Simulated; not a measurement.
# S8Ta4, r2SCAN: a self-consistent calculation at fixed positions

Program: an electronic-structure code (development build), plane waves with its own PAW datasets. The cell is a known structure type with other elements put in, then strained and with its atoms displaced. It was generated, and needn't be a real material.

## Input

Lengths are in Å, energies in eV and positions fractional. Keys for the starting density, mixing and convergence are left out.

```yaml
crystal:
  lattice:
    - [1.591741, 2.99524, -0.017311]
    - [-1.637293, 3.021539, -0.031133]
    - [0.100605, -0.203581, 24.20892]
  atoms:
    - { symbol: S, position: [0.313939, 0.33892, 0.6839] }
    - { symbol: S, position: [0.664389, 0.663064, 0.184742] }
    - { symbol: S, position: [0.328288, 0.337495, 0.817188] }
    - { symbol: S, position: [0.676735, 0.640576, 0.318163] }
    - { symbol: S, position: [0.335516, 0.331238, 0.064993] }
    - { symbol: S, position: [0.672867, 0.637532, 0.566296] }
    - { symbol: S, position: [0.360482, 0.324601, 0.432728] }
    - { symbol: S, position: [0.669189, 0.658641, 0.934301] }
    - { symbol: Ta, position: [0.972247, 0.006588, 0.000428] }
    - { symbol: Ta, position: [0.004784, 0.990798, 0.500464] }
    - { symbol: Ta, position: [0.995809, 0.995197, 0.24976] }
    - { symbol: Ta, position: [0.019473, 0.988978, 0.748675] }
kpoints:
  mp_grid: { grid: [6, 6, 1], shift: [0.5, 0.0, 0.0] }
magnetization:
  spin_polarized: false
scf:
  occupations: { method: fermi_dirac }
  lower_state_search: "off"
hamiltonian:
  pseudopotentials: { kind: paw }
  xc: r2scan
basis:
  ecutwfc: 500
```

## Result

- Free energy: -47037.2260 eV per cell, -3919.7688 eV per atom (its zero depends on the PAW datasets)
- Energy extrapolated to zero smearing: -47037.1148 eV per cell
- Valence electrons: 100
- k-points at the start of the run: 18
- Spin: not polarised

Electrons near each atom are the smooth valence density's integral over a sphere (radii in Å: S 1.32, Ta 1.40). The spheres may overlap, only waves up to 11 Å⁻¹ are summed, and the values aren't ionic charges.

| Atom | Electrons |
|---|---|
| S 1 | 5.47 |
| S 2 | 5.47 |
| S 3 | 5.39 |
| S 4 | 5.40 |
| S 5 | 5.47 |
| S 6 | 5.44 |
| S 7 | 5.40 |
| S 8 | 5.42 |
| Ta 9 | 11.22 |
| Ta 10 | 11.19 |
| Ta 11 | 11.19 |
| Ta 12 | 11.18 |

Long-wave Fourier components of the smooth valence density, as the integral over the cell of the density times exp(-iG·r), in electrons:

| h k l | d, Å | Re | Im |
|---|---|---|---|
| 0 0 1 | 24.206 | -0.10 | 0.00 |
| 0 0 2 | 12.103 | 0.07 | -0.10 |
| 0 0 3 | 8.069 | 0.56 | -0.01 |
| 0 0 4 | 6.051 | 38.7 | 0.20 |
| 0 0 5 | 4.841 | 0.15 | 0.04 |
| 0 0 6 | 4.034 | 0.24 | -1.43 |
| 0 0 7 | 3.458 | 0.23 | 0.07 |
| 0 0 8 | 3.026 | 5.27 | 0.53 |
| 1 1 0 | 3.008 | 16.4 | 0.71 |
| 1 1 -1 | 2.991 | 3.33 | 1.25 |
| 1 1 1 | 2.979 | -4.47 | 0.40 |
| 1 1 -2 | 2.930 | 0.57 | 1.15 |
| 1 1 2 | 2.908 | 0.13 | 1.13 |
| 0 1 0 | 2.864 | 14.1 | 0.13 |

This state isn't known to be the ground state.
